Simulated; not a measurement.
# Cr2O8V2, BLYP: a self-consistent calculation at fixed positions

Program: an electronic-structure code (development build), plane waves with its own PAW datasets. The cell matches entry 1537316 of the Crystallography Open Database, at 1.018 times its volume per atom.

## Input

Lengths are in Å, energies in eV and positions fractional. Keys for the starting density, mixing and convergence are left out.

```yaml
crystal:
  lattice:
    - [2.801002, 4.129064, 0.0]
    - [2.801002, -4.129064, 0.0]
    - [0.0, 0.0, -6.013502]
  atoms:
    - { symbol: Cr, position: [0.0, 0.0, 0.0] }
    - { symbol: Cr, position: [0.0, 0.0, 0.5] }
    - { symbol: O, position: [0.241, 0.759, 0.974] }
    - { symbol: O, position: [0.759, 0.241, 0.474] }
    - { symbol: O, position: [0.759, 0.241, 0.026] }
    - { symbol: O, position: [0.241, 0.759, 0.526] }
    - { symbol: O, position: [0.726, 0.776, 0.75] }
    - { symbol: O, position: [0.274, 0.224, 0.25] }
    - { symbol: O, position: [0.776, 0.726, 0.25] }
    - { symbol: O, position: [0.224, 0.274, 0.75] }
    - { symbol: V, position: [0.355, 0.645, 0.75] }
    - { symbol: V, position: [0.645, 0.355, 0.25] }
kpoints:
  mp_grid: { grid: [4, 4, 3], shift: [0.0, 0.0, 0.5] }
magnetization:
  spin_polarized: false
scf:
  occupations: { method: fermi_dirac }
  lower_state_search: "off"
hamiltonian:
  pseudopotentials: { kind: paw }
  xc: blyp
basis:
  ecutwfc: 420
```

## Result

- Free energy: -17167.0185 eV per cell, -1430.5849 eV per atom (its zero depends on the PAW datasets)
- Energy extrapolated to zero smearing: -17166.7877 eV per cell
- Valence electrons: 102
- k-points at the start of the run: 14
- Spin: not polarised

Electrons near each atom are the smooth valence density's integral over a sphere (radii in Å: Cr 1.40, O 0.95, V 1.40). The spheres may overlap, only waves up to 11 Å⁻¹ are summed, and the values aren't ionic charges.

| Atom | Electrons |
|---|---|
| Cr 1 | 13.65 |
| Cr 2 | 13.65 |
| O 3 | 5.76 |
| O 4 | 5.76 |
| O 5 | 5.76 |
| O 6 | 5.76 |
| O 7 | 5.76 |
| O 8 | 5.76 |
| O 9 | 5.76 |
| O 10 | 5.76 |
| V 11 | 15.24 |
| V 12 | 15.24 |

Long-wave Fourier components of the smooth valence density, as its integral over the cell times exp(-iG·r), in electrons:

| h k l | d, Å | Re | Im |
|---|---|---|---|
| 0 1 0 | 4.636 | 11.5 | 0.00 |
| 1 0 0 | 4.636 | 11.5 | 0.00 |
| 1 -1 0 | 4.129 | 15.8 | 0.00 |
| 0 1 1 | 3.672 | -17.8 | 0.00 |
| 0 1 -1 | 3.672 | 17.8 | 0.00 |
| 1 0 1 | 3.672 | 17.8 | 0.00 |
| 1 0 -1 | 3.672 | -17.8 | 0.00 |
| 1 -1 1 | 3.404 | -22.7 | 0.00 |
| 1 -1 -1 | 3.404 | 22.7 | 0.00 |
| 0 0 2 | 3.007 | 1.03 | 0.00 |
| 1 1 0 | 2.801 | 33.1 | 0.00 |
| 0 1 2 | 2.523 | 26.0 | 0.00 |
| 0 1 -2 | 2.523 | 26.0 | 0.00 |
| 1 0 2 | 2.523 | 26.0 | 0.00 |

This state isn't known to be the ground state.
